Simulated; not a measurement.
# PbNa3Mn, r2SCANh: a self-consistent calculation at fixed positions

Program: an electronic-structure code (development build), plane waves with its own PAW datasets. The cell is a known structure type with other elements put in, at an estimated volume. It was generated, and needn't be a real material.

## Input

Lengths are in Å, energies in eV and positions fractional. Keys for the starting density, mixing and convergence are left out.

```yaml
crystal:
  lattice:
    - [5.411572, 0.0, 0.0]
    - [0.0, 5.411572, 0.0]
    - [0.0, 0.0, 5.411572]
  atoms:
    - { symbol: Pb, position: [0.5, 0.5, 0.5] }
    - { symbol: Na, position: [0.0, 0.5, 0.5] }
    - { symbol: Na, position: [0.5, 0.0, 0.5] }
    - { symbol: Na, position: [0.5, 0.5, 0.0] }
    - { symbol: Mn, position: [0.0, 0.0, 0.0] }
kpoints:
  mp_grid: { grid: [2, 2, 2], shift: [0, 0, 0] }
magnetization:
  spin_polarized: false
scf:
  occupations: { method: fermi_dirac, width: 0.0161 }
hamiltonian:
  pseudopotentials: { kind: paw }
  xc: r2scanh
basis:
  ecutwfc: 500
```

## Result

The hybrid ran on the mesh above. Its free energy and density were then corrected to a 4×4×4 mesh, by adding the change that an r2SCAN run showed between the two meshes.

- Free energy: -20280.8350 eV per cell, -4056.1670 eV per atom (its zero depends on the PAW datasets)
- Valence electrons: 56
- k-points at the start of the run: 4
- Spin: not polarised

Electrons near each atom are the smooth valence density's integral over a sphere (radii in Å: Pb 1.40, Na 1.40, Mn 1.40). The spheres may overlap, only waves up to 11 Å⁻¹ are summed, and the values aren't ionic charges.

| Atom | Electrons |
|---|---|
| Pb 1 | 12.22 |
| Na 2 | 8.40 |
| Na 3 | 8.40 |
| Na 4 | 8.40 |
| Mn 5 | 13.73 |

Long-wave Fourier components of the smooth valence density, as its integral over the cell times exp(-iG·r), in electrons:

| h k l | d, Å | Re | Im |
|---|---|---|---|
| 0 0 1 | 5.412 | -6.17 | 0.00 |
| 0 1 0 | 5.412 | -6.17 | 0.00 |
| 1 0 0 | 5.412 | -6.17 | 0.00 |
| 0 1 1 | 3.827 | 13.8 | 0.00 |
| 0 1 -1 | 3.827 | 13.8 | 0.00 |
| 1 0 1 | 3.827 | 13.8 | 0.00 |
| 1 0 -1 | 3.827 | 13.8 | 0.00 |
| 1 1 0 | 3.827 | 13.8 | 0.00 |
| 1 -1 0 | 3.827 | 13.8 | 0.00 |
| 1 1 1 | 3.124 | 23.1 | 0.00 |
| 1 1 -1 | 3.124 | 23.1 | 0.00 |
| 1 -1 1 | 3.124 | 23.1 | 0.00 |
| 1 -1 -1 | 3.124 | 23.1 | 0.00 |
| 0 0 2 | 2.706 | 35.2 | 0.00 |

This state isn't known to be the ground state.
